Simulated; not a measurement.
# ZnF6Sn, r2SCAN: a self-consistent calculation at fixed positions

Program: an electronic-structure code (development build), plane waves with its own PAW datasets. The cell is a slab in vacuum. It was generated, and needn't be a real material.

## Input

Lengths are in Å, energies in eV and positions fractional. Keys for the starting density, mixing and convergence are left out.

```yaml
crystal:
  lattice:
    - [5.12721, 0.0, 0.0]
    - [0.073791, 5.334765, 0.0]
    - [0.0, 0.0, 19.79205924]
  atoms:
    - { symbol: Zn, position: [0.660658, 0.334518, 0.46645895] }
    - { symbol: F, position: [0.40561, 0.916258, 0.56056267] }
    - { symbol: F, position: [0.304108, 0.16293, 0.43803705] }
    - { symbol: F, position: [0.87234, 0.051131, 0.51585379] }
    - { symbol: F, position: [0.491598, 0.366995, 0.57053484] }
    - { symbol: F, position: [0.05127, 0.552448, 0.50840644] }
    - { symbol: F, position: [0.480435, 0.706938, 0.42946517] }
    - { symbol: Sn, position: [0.204257, 0.864336, 0.46734451] }
kpoints:
  mp_grid: { grid: [4, 4, 1], shift: [0.0, 0.5, 0.0] }
magnetization:
  spin_polarized: false
scf:
  occupations: { method: fermi_dirac }
  lower_state_search: "off"
hamiltonian:
  pseudopotentials: { kind: paw }
  xc: r2scan
efield:
  axis: 3
  dipole_correction: true
  amplitude: 0.029
basis:
  ecutwfc: 500
```

## Result

- Free energy: -14218.2387 eV per cell, -1777.2798 eV per atom (its zero depends on the PAW datasets)
- Energy extrapolated to zero smearing: -14218.1763 eV per cell
- Valence electrons: 68
- k-points at the start of the run: 8
- Spin: not polarised

Electrons near each atom are the smooth valence density's integral over a sphere (radii in Å: Zn 1.40, F 0.96, Sn 1.40). The spheres may overlap, only waves up to 11 Å⁻¹ are summed, and the values aren't ionic charges.

| Atom | Electrons |
|---|---|
| Zn 1 | 10.74 |
| F 2 | 6.60 |
| F 3 | 6.85 |
| F 4 | 6.64 |
| F 5 | 6.49 |
| F 6 | 6.65 |
| F 7 | 6.82 |
| Sn 8 | 13.07 |

Long-wave Fourier components of the smooth valence density, as the integral over the cell of the density times exp(-iG·r), in electrons:

| h k l | d, Å | Re | Im |
|---|---|---|---|
| 0 0 1 | 19.792 | -64.4 | -3.98 |
| 0 0 2 | 9.896 | 54.3 | 7.43 |
| 0 0 3 | 6.597 | -40.0 | -9.96 |
| 0 1 0 | 5.335 | 5.01 | -1.28 |
| 0 1 1 | 5.151 | -3.44 | 0.82 |
| 0 1 -1 | 5.151 | -6.21 | 1.66 |
| 1 0 0 | 5.127 | -12.2 | -10.2 |
| 1 0 1 | 4.963 | 8.46 | 9.34 |
| 1 0 -1 | 4.963 | 12.2 | 9.14 |
| 0 0 4 | 4.948 | 24.0 | 11.4 |
| 0 1 2 | 4.696 | 2.01 | -0.45 |
| 0 1 -2 | 4.696 | 6.52 | -1.78 |
| 1 0 2 | 4.552 | -1.69 | -6.91 |
| 1 0 -2 | 4.552 | -8.47 | -6.27 |

This state isn't known to be the ground state.
